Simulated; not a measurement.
# Ga3Nd3Mn3, PBE: a self-consistent calculation at fixed positions

Program: an electronic-structure code (development build), plane waves with its own PAW datasets. The cell is a known structure type with other elements put in, then strained and with its atoms displaced. It was generated, and needn't be a real material.

## Input

Lengths are in Å, energies in eV and positions fractional. Keys for the starting density, mixing and convergence are left out.

```yaml
crystal:
  lattice:
    - [3.613594, 6.219134, -0.008962]
    - [-3.62747, 6.227145, 0.005011]
    - [-0.008513, -0.00139, 4.382615]
  atoms:
    - { symbol: Ga, position: [0.264622, 0.766355, 0.010627] }
    - { symbol: Ga, position: [0.752587, 0.993658, 0.032583] }
    - { symbol: Ga, position: [0.980792, 0.25699, 0.969391] }
    - { symbol: Nd, position: [0.607052, 0.412876, 0.507562] }
    - { symbol: Nd, position: [0.447269, 0.00447, 0.487922] }
    - { symbol: Nd, position: [0.999185, 0.580426, 0.534511] }
    - { symbol: Mn, position: [0.026157, 0.004219, 0.482201] }
    - { symbol: Mn, position: [0.322677, 0.323557, 0.015239] }
    - { symbol: Mn, position: [0.678378, 0.677576, 0.975622] }
kpoints:
  mp_grid: { grid: [3, 3, 4], shift: [0.0, 0.5, 0.0] }
magnetization:
  spin_polarized: false
scf:
  occupations: { method: fermi_dirac }
  lower_state_search: "off"
hamiltonian:
  pseudopotentials: { kind: paw }
  xc: pbe
basis:
  ecutwfc: 420
```

## Result

- Free energy: -45033.1368 eV per cell, -5003.6819 eV per atom (its zero depends on the PAW datasets)
- Energy extrapolated to zero smearing: -45032.2952 eV per cell
- Valence electrons: 126
- k-points at the start of the run: 19
- Spin: not polarised

Electrons near each atom are the smooth valence density's integral over a sphere (radii in Å: Ga 1.40, Nd 1.40, Mn 1.40). The spheres may overlap, only waves up to 11 Å⁻¹ are summed, and the values aren't ionic charges.

| Atom | Electrons |
|---|---|
| Ga 1 | 11.90 |
| Ga 2 | 11.98 |
| Ga 3 | 12.00 |
| Nd 4 | 11.52 |
| Nd 5 | 11.59 |
| Nd 6 | 11.56 |
| Mn 7 | 14.22 |
| Mn 8 | 14.25 |
| Mn 9 | 14.41 |

Long-wave Fourier components of the smooth valence density, as its integral over the cell times exp(-iG·r), in electrons:

| h k l | d, Å | Re | Im |
|---|---|---|---|
| 0 1 0 | 6.265 | 5.69 | -0.64 |
| 1 0 0 | 6.253 | 3.99 | 2.76 |
| 1 1 0 | 6.223 | -0.77 | -4.11 |
| 0 0 1 | 4.383 | 16.1 | 0.26 |
| 1 -1 0 | 3.620 | 11.7 | 3.81 |
| 1 2 0 | 3.603 | 15.4 | 4.21 |
| 2 1 0 | 3.596 | 16.4 | -9.38 |
| 0 1 1 | 3.596 | -6.21 | -4.84 |
| 1 0 -1 | 3.595 | -4.27 | -1.93 |
| 0 1 -1 | 3.586 | -4.95 | 7.61 |
| 1 1 -1 | 3.584 | -13.3 | 2.77 |
| 1 0 1 | 3.583 | -8.52 | 2.81 |
| 1 1 1 | 3.582 | -3.56 | -2.66 |
| 0 2 0 | 3.132 | 2.15 | 2.86 |

This state isn't known to be the ground state.
